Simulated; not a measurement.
# Ir3Si, PBE: a self-consistent calculation at fixed positions

Program: an electronic-structure code (development build), plane waves with its own PAW datasets. The cell is a known structure type with other elements put in, then strained and with its atoms displaced. It was generated, and needn't be a real material.

## Input

Lengths are in Å, energies in eV and positions fractional. Keys for the starting density, mixing and convergence are left out.

```yaml
crystal:
  lattice:
    - [4.029685, 0.11604, -0.026994]
    - [0.11604, 4.019253, -0.029623]
    - [-0.026994, -0.029623, 3.979243]
  atoms:
    - { symbol: Ir, position: [0.954857, 0.52443, 0.488755] }
    - { symbol: Ir, position: [0.4577, 0.029282, 0.547614] }
    - { symbol: Ir, position: [0.542208, 0.500762, 0.07758] }
    - { symbol: Si, position: [0.96297, 0.960591, 0.945624] }
kpoints:
  mp_grid: { grid: [5, 5, 5], shift: [0.0, 0.0, 0.5] }
magnetization:
  spin_polarized: false
scf:
  occupations: { method: fermi_dirac }
  lower_state_search: "off"
hamiltonian:
  pseudopotentials: { kind: paw }
  xc: pbe
basis:
  ecutwfc: 420
```

## Result

- Free energy: -36440.9160 eV per cell, -9110.2290 eV per atom (its zero depends on the PAW datasets)
- Energy extrapolated to zero smearing: -36440.8505 eV per cell
- Valence electrons: 55
- k-points at the start of the run: 63
- Spin: not polarised

Electrons near each atom are the smooth valence density's integral over a sphere (radii in Å: Ir 1.40, Si 1.40). The spheres may overlap, only waves up to 11 Å⁻¹ are summed, and the values aren't ionic charges.

| Atom | Electrons |
|---|---|
| Ir 1 | 16.09 |
| Ir 2 | 15.92 |
| Ir 3 | 16.06 |
| Si 4 | 3.38 |

Long-wave Fourier components of the smooth valence density, as the integral over the cell of the density times exp(-iG·r), in electrons:

| h k l | d, Å | Re | Im |
|---|---|---|---|
| 1 0 0 | 4.024 | -10.2 | 3.93 |
| 0 1 0 | 4.014 | -10.6 | 0.16 |
| 0 0 1 | 3.979 | -11.5 | -2.36 |
| 1 1 0 | 2.927 | -9.14 | -4.19 |
| 1 0 -1 | 2.848 | -9.59 | 0.87 |
| 0 1 -1 | 2.846 | -7.65 | -7.69 |
| 1 0 1 | 2.811 | -5.52 | 3.30 |
| 0 1 1 | 2.806 | -6.46 | 8.42 |
| 1 -1 0 | 2.764 | -6.88 | -10.2 |
| 1 1 -1 | 2.380 | 22.1 | 4.89 |
| 1 1 1 | 2.336 | 19.7 | -4.94 |
| 1 -1 1 | 2.271 | 18.3 | -0.24 |
| 1 -1 -1 | 2.269 | 18.6 | 8.73 |
| 2 0 0 | 2.012 | 14.7 | 3.11 |

This state isn't known to be the ground state.
